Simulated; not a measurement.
# Pd3Br8P2, PBE: a self-consistent calculation at fixed positions

Program: an electronic-structure code (development build), plane waves with its own PAW datasets. The cell is a known structure type with other elements put in, at an estimated volume. It was generated, and needn't be a real material.

## Input

Lengths are in Å, energies in eV and positions fractional. Keys for the starting density, mixing and convergence are left out.

```yaml
crystal:
  lattice:
    - [7.582713, 0.0, 0.0]
    - [-3.791356, 6.566822, 0.0]
    - [0.0, 0.0, 8.029734]
  atoms:
    - { symbol: Pd, position: [0.5, 0.0, 0.0] }
    - { symbol: Pd, position: [0.0, 0.5, 0.0] }
    - { symbol: Pd, position: [0.5, 0.5, 0.0] }
    - { symbol: Br, position: [0.174, 0.826, 0.177] }
    - { symbol: Br, position: [0.174, 0.348, 0.177] }
    - { symbol: Br, position: [0.652, 0.826, 0.177] }
    - { symbol: Br, position: [0.826, 0.174, 0.823] }
    - { symbol: Br, position: [0.348, 0.174, 0.823] }
    - { symbol: Br, position: [0.826, 0.652, 0.823] }
    - { symbol: P, position: [0.3333, 0.6667, 0.3] }
    - { symbol: P, position: [0.6667, 0.3333, 0.7] }
    - { symbol: Br, position: [0.3333, 0.6667, 0.58] }
    - { symbol: Br, position: [0.6667, 0.3333, 0.42] }
kpoints:
  mp_grid: { grid: [3, 3, 3], shift: [0.0, 0.0, 0.5] }
magnetization:
  spin_polarized: false
scf:
  occupations: { method: fermi_dirac }
  lower_state_search: "off"
hamiltonian:
  pseudopotentials: { kind: paw }
  xc: pbe
basis:
  ecutwfc: 420
```

## Result

- Free energy: -44692.2540 eV per cell, -3437.8657 eV per atom (its zero depends on the PAW datasets)
- Energy extrapolated to zero smearing: -44692.0822 eV per cell
- Valence electrons: 120
- k-points at the start of the run: 10
- Spin: not polarised

Electrons near each atom are the smooth valence density's integral over a sphere (radii in Å: Pd 1.40, Br 1.40, P 1.39). The spheres may overlap, only waves up to 11 Å⁻¹ are summed, and the values aren't ionic charges.

| Atom | Electrons |
|---|---|
| Pd 1 | 17.24 |
| Pd 2 | 17.24 |
| Pd 3 | 17.24 |
| Br 4 | 6.19 |
| Br 5 | 6.19 |
| Br 6 | 6.19 |
| Br 7 | 6.19 |
| Br 8 | 6.19 |
| Br 9 | 6.19 |
| P 10 | 4.66 |
| P 11 | 4.66 |
| Br 12 | 6.10 |
| Br 13 | 6.10 |

Long-wave Fourier components of the smooth valence density, as its integral over the cell times exp(-iG·r), in electrons:

| h k l | d, Å | Re | Im |
|---|---|---|---|
| 0 0 1 | 8.030 | 53.4 | 0.00 |
| 0 1 0 | 6.567 | -22.0 | 0.00 |
| 1 0 0 | 6.567 | -22.0 | 0.00 |
| 1 -1 0 | 6.567 | -22.1 | 0.00 |
| 0 1 1 | 5.083 | 1.51 | 0.00 |
| 0 1 -1 | 5.083 | -18.2 | 0.00 |
| 1 0 1 | 5.083 | -18.2 | 0.00 |
| 1 0 -1 | 5.083 | 1.51 | 0.00 |
| 1 -1 1 | 5.083 | 1.52 | 0.00 |
| 1 -1 -1 | 5.083 | -18.2 | 0.00 |
| 0 0 2 | 4.015 | 27.0 | 0.00 |
| 1 1 0 | 3.791 | -8.48 | 0.00 |
| 1 -2 0 | 3.791 | -8.48 | 0.00 |
| 2 -1 0 | 3.791 | -8.48 | 0.00 |

This state isn't known to be the ground state.
